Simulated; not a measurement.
# HfFe2V, a composed functional: a self-consistent calculation at fixed positions

Program: an electronic-structure code (development build), plane waves with its own PAW datasets. The cell is a known structure type with other elements put in, then strained and with its atoms displaced. It was generated, and needn't be a real material.

## Input

Lengths are in Å, energies in eV and positions fractional. Keys for the starting density, mixing and convergence are left out.

```yaml
crystal:
  lattice:
    - [0.045527, 2.878393, 2.840312]
    - [2.907216, 0.01799, 2.86785]
    - [2.909617, 2.908331, 0.015589]
  atoms:
    - { symbol: Hf, position: [0.480724, 0.503715, 0.49342] }
    - { symbol: Fe, position: [0.233936, 0.236869, 0.249254] }
    - { symbol: Fe, position: [0.729647, 0.762848, 0.739997] }
    - { symbol: V, position: [0.9774, 0.989803, 0.029861] }
kpoints:
  mp_grid: { grid: [3, 3, 3], shift: [0, 0, 0] }
magnetization:
  spin_polarized: false
scf:
  occupations: { method: fermi_dirac }
hamiltonian:
  pseudopotentials: { kind: paw }
  xc:
    exchange: pbe
    correlation: pbe
    exx: [{ coeff: 0.284, omega: 0.478 }, { coeff: 0.06 }]
basis:
  ecutwfc: 420
```

## Result

The hybrid ran on the mesh above. Its free energy and density were then corrected to a 6×5×5 mesh, by adding the change that a PBE run showed between the two meshes.

- Free energy: -27587.5290 eV per cell, -6896.8822 eV per atom (its zero depends on the PAW datasets)
- Valence electrons: 71
- k-points at the start of the run: 14
- Spin: not polarised

Electrons near each atom are the smooth valence density's integral over a sphere (radii in Å: Hf 1.40, Fe 1.40, V 1.40). The spheres may overlap, only waves up to 11 Å⁻¹ are summed, and the values aren't ionic charges.

| Atom | Electrons |
|---|---|
| Hf 1 | 24.75 |
| Fe 2 | 16.54 |
| Fe 3 | 16.54 |
| V 4 | 12.78 |

Long-wave Fourier components of the smooth valence density, as its integral over the cell times exp(-iG·r), in electrons:

| h k l | d, Å | Re | Im |
|---|---|---|---|
| 1 1 1 | 3.346 | -10.5 | -2.58 |
| 0 0 1 | 3.322 | -10.5 | -2.49 |
| 0 1 0 | 3.319 | -7.69 | 1.02 |
| 1 0 0 | 3.277 | -9.89 | -1.01 |
| 0 1 1 | 2.885 | 2.56 | -1.49 |
| 1 0 1 | 2.884 | 2.61 | -0.96 |
| 1 1 0 | 2.846 | 2.49 | 0.73 |
| 1 1 2 | 2.057 | 34.9 | 4.39 |
| 1 2 1 | 2.042 | 34.7 | 4.43 |
| 0 1 -1 | 2.030 | 34.6 | 0.07 |
| 1 -1 0 | 2.023 | 34.5 | 4.11 |
| 2 1 1 | 2.021 | 33.7 | 8.45 |
| 1 0 -1 | 2.011 | 34.2 | 4.15 |
| 1 2 2 | 1.752 | -4.08 | -1.84 |

This state isn't known to be the ground state.
